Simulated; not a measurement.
# PaNa3F8, PBE: a self-consistent calculation at fixed positions

Program: an electronic-structure code (development build), plane waves with its own PAW datasets. The cell is strained, with displaced atoms. It was generated, and needn't be a real material.

## Input

Lengths are in Å, energies in eV and positions fractional. Keys for the starting density, mixing and convergence are left out.

```yaml
crystal:
  lattice:
    - [0.014954, 5.529303, 0.03828]
    - [5.5157, 0.014954, 0.032812]
    - [2.73262, 2.733971, -5.454283]
  atoms:
    - { symbol: Pa, position: [0.012263, 0.025703, 0.985571] }
    - { symbol: Na, position: [0.239775, 0.774089, 0.53576] }
    - { symbol: Na, position: [0.73753, 0.248733, 0.487725] }
    - { symbol: Na, position: [0.495457, 0.513802, 0.02689] }
    - { symbol: F, position: [0.363578, 0.319433, 0.74842] }
    - { symbol: F, position: [0.343922, 0.848322, 0.762806] }
    - { symbol: F, position: [0.874425, 0.845518, 0.788326] }
    - { symbol: F, position: [0.86692, 0.342916, 0.796808] }
    - { symbol: F, position: [0.632931, 0.132135, 0.23642] }
    - { symbol: F, position: [0.644591, 0.654584, 0.23539] }
    - { symbol: F, position: [0.13568, 0.652205, 0.239131] }
    - { symbol: F, position: [0.120075, 0.12332, 0.222688] }
kpoints:
  mp_grid: { grid: [4, 4, 4], shift: [0.5, 0.0, 0.5] }
magnetization:
  spin_polarized: false
scf:
  occupations: { method: fermi_dirac }
  lower_state_search: "off"
hamiltonian:
  pseudopotentials: { kind: paw }
  xc: pbe
basis:
  ecutwfc: 420
```

## Result

- Free energy: -24591.0061 eV per cell, -2049.2505 eV per atom (its zero depends on the PAW datasets)
- Energy extrapolated to zero smearing: -24591.0061 eV per cell
- Valence electrons: 96
- k-points at the start of the run: 32
- Spin: not polarised

Electrons near each atom are the smooth valence density's integral over a sphere (radii in Å: Pa 1.40, Na 1.40, F 0.96). The spheres may overlap, only waves up to 11 Å⁻¹ are summed, and the values aren't ionic charges.

| Atom | Electrons |
|---|---|
| Pa 1 | 9.77 |
| Na 2 | 8.49 |
| Na 3 | 8.30 |
| Na 4 | 8.40 |
| F 5 | 6.75 |
| F 6 | 6.73 |
| F 7 | 6.72 |
| F 8 | 6.75 |
| F 9 | 6.71 |
| F 10 | 6.69 |
| F 11 | 6.69 |
| F 12 | 6.73 |

Long-wave Fourier components of the smooth valence density, as its integral over the cell times exp(-iG·r), in electrons:

| h k l | d, Å | Re | Im |
|---|---|---|---|
| 0 0 1 | 5.489 | 7.80 | 0.14 |
| 1 0 0 | 4.966 | 2.07 | -1.12 |
| 0 1 0 | 4.952 | 4.42 | 0.12 |
| 1 0 1 | 4.911 | 7.37 | 3.27 |
| 0 1 1 | 4.905 | -0.11 | 1.45 |
| 1 1 1 | 3.915 | 0.13 | -3.44 |
| 1 -1 0 | 3.894 | -0.87 | -2.81 |
| 1 1 0 | 3.215 | 26.0 | -1.59 |
| 1 -1 -1 | 3.178 | 22.7 | 4.82 |
| 1 -1 1 | 3.174 | 27.0 | 1.45 |
| 1 1 2 | 3.160 | 23.8 | -4.86 |
| 1 0 -1 | 3.071 | -3.29 | -0.97 |
| 0 1 -1 | 3.066 | -2.11 | -1.66 |
| 0 1 2 | 3.033 | 0.28 | 0.13 |

This state isn't known to be the ground state.
